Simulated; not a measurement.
# Ta2O5, a composed functional: a self-consistent calculation at fixed positions

Program: an electronic-structure code (development build), plane waves with its own PAW datasets. The cell is strained, with displaced atoms. It was generated, and needn't be a real material.

## Input

Lengths are in Å, energies in eV and positions fractional. Keys for the starting density, mixing and convergence are left out.

```yaml
crystal:
  lattice:
    - [2.56274547, 2.36810336, 0.00771687]
    - [2.66661596, -2.48360294, 0.02872617]
    - [1.79089395, -0.01555073, -5.58750248]
  atoms:
    - { symbol: Ta, position: [0.24241687, 0.20064791, 0.73045084] }
    - { symbol: Ta, position: [0.77084571, 0.76123615, 0.26480238] }
    - { symbol: O, position: [0.31649151, 0.00652893, 0.07679919] }
    - { symbol: O, position: [0.9794487, 0.62142166, 0.91318035] }
    - { symbol: O, position: [0.77919319, 0.40649573, 0.67695668] }
    - { symbol: O, position: [0.61329172, 0.2318196, 0.31905053] }
    - { symbol: O, position: [0.17873514, 0.77629568, 0.49771364] }
kpoints:
  mp_grid: { grid: [5, 5, 3], shift: [0.0, 0.0, 0.5] }
magnetization:
  spin_polarized: false
scf:
  occupations: { method: gaussian, width: 0.2953 }
  lower_state_search: "off"
hamiltonian:
  pseudopotentials: { kind: paw }
  xc: { exchange: r2scan, correlation: pbesol }
basis:
  ecutwfc: 500
```

## Result

- Free energy: -22765.2399 eV per cell, -3252.1771 eV per atom (its zero depends on the PAW datasets)
- Energy extrapolated to zero smearing: -22765.2397 eV per cell
- Valence electrons: 56
- k-points at the start of the run: 38
- Spin: not polarised

Electrons near each atom are the smooth valence density's integral over a sphere (radii in Å: Ta 1.40, O 0.95). The spheres may overlap, only waves up to 11 Å⁻¹ are summed, and the values aren't ionic charges.

| Atom | Electrons |
|---|---|
| Ta 1 | 11.63 |
| Ta 2 | 11.55 |
| O 3 | 5.82 |
| O 4 | 5.76 |
| O 5 | 5.98 |
| O 6 | 5.95 |
| O 7 | 5.82 |

Long-wave Fourier components of the smooth valence density, as its integral over the cell times exp(-iG·r), in electrons:

| h k l | d, Å | Re | Im |
|---|---|---|---|
| 0 0 1 | 5.600 | -2.77 | 0.11 |
| 0 1 0 | 3.555 | 1.44 | 0.74 |
| 1 0 0 | 3.402 | 3.43 | -0.35 |
| 0 1 1 | 3.329 | 11.7 | -5.16 |
| 1 0 1 | 3.223 | 11.1 | 4.52 |
| 0 0 2 | 2.800 | -8.10 | -0.03 |
| 0 1 -1 | 2.755 | -6.45 | 7.14 |
| 1 0 -1 | 2.670 | -6.60 | -8.07 |
| 1 1 1 | 2.583 | -2.63 | -3.23 |
| 1 1 0 | 2.494 | -6.89 | -1.23 |
| 0 1 2 | 2.461 | -2.20 | 5.66 |
| 1 0 2 | 2.426 | -1.17 | -7.42 |
| 1 -1 0 | 2.424 | -2.91 | -15.7 |
| 1 -1 1 | 2.231 | 1.96 | -1.51 |

This state isn't known to be the ground state.
